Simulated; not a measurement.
# I4Tl2Ag2, a composed functional: a self-consistent calculation at fixed positions

Program: an electronic-structure code (development build), plane waves with its own PAW datasets. The cell matches entry 1509391 of the Crystallography Open Database, at 0.975 times its volume per atom.

## Input

Lengths are in Å, energies in eV and positions fractional. Keys for the starting density, mixing and convergence are left out.

```yaml
crystal:
  lattice:
    - [-4.134806, 4.134806, 3.797675]
    - [4.134806, -4.134806, 3.797675]
    - [4.134806, 4.134806, -3.797675]
  atoms:
    - { symbol: I, position: [0.682, 0.182, 0.864] }
    - { symbol: I, position: [0.182, 0.318, 0.5] }
    - { symbol: I, position: [0.318, 0.818, 0.136] }
    - { symbol: I, position: [0.818, 0.682, 0.5] }
    - { symbol: Tl, position: [0.25, 0.25, 0.0] }
    - { symbol: Tl, position: [0.75, 0.75, 0.0] }
    - { symbol: Ag, position: [0.25, 0.75, 0.5] }
    - { symbol: Ag, position: [0.75, 0.25, 0.5] }
kpoints:
  mp_grid: { grid: [3, 3, 3], shift: [0.0, 0.0, 0.0] }
magnetization:
  spin_polarized: false
scf:
  occupations: { method: fermi_dirac }
  lower_state_search: "off"
hamiltonian:
  pseudopotentials: { kind: paw }
  xc: { exchange: r2scan, correlation: pbesol }
basis:
  ecutwfc: 500
```

## Result

- Free energy: -68326.4497 eV per cell, -8540.8062 eV per atom (its zero depends on the PAW datasets)
- Energy extrapolated to zero smearing: -68326.4497 eV per cell
- Valence electrons: 132
- k-points at the start of the run: 6
- Spin: not polarised

Electrons near each atom are the smooth valence density's integral over a sphere (radii in Å: I 1.40, Tl 1.40, Ag 1.40). The spheres may overlap, only waves up to 11 Å⁻¹ are summed, and the values aren't ionic charges.

| Atom | Electrons |
|---|---|
| I 1 | 15.12 |
| I 2 | 15.12 |
| I 3 | 15.12 |
| I 4 | 15.12 |
| Tl 5 | 11.13 |
| Tl 6 | 11.13 |
| Ag 7 | 17.97 |
| Ag 8 | 17.97 |

Long-wave Fourier components of the smooth valence density, as its integral over the cell times exp(-iG·r), in electrons:

| h k l | d, Å | Re | Im |
|---|---|---|---|
| 0 0 1 | 5.848 | -22.4 | 0.00 |
| 1 -1 0 | 5.848 | -22.4 | 0.00 |
| 1 -1 1 | 4.135 | 14.9 | 0.00 |
| 1 -1 -1 | 4.135 | 14.9 | 0.00 |
| 1 1 -1 | 3.798 | 2.21 | 0.00 |
| 1 -2 0 | 3.325 | -30.2 | 0.00 |
| 1 -2 1 | 3.325 | 30.2 | 0.00 |
| 0 1 1 | 3.325 | 30.2 | 0.00 |
| 0 1 -2 | 3.325 | -30.2 | 0.00 |
| 1 0 1 | 3.325 | -30.2 | 0.00 |
| 1 0 -2 | 3.325 | 30.2 | 0.00 |
| 2 -1 0 | 3.325 | 30.2 | 0.00 |
| 2 -1 -1 | 3.325 | -30.2 | 0.00 |
| 0 2 -1 | 3.185 | 4.38 | 0.00 |

This state isn't known to be the ground state.
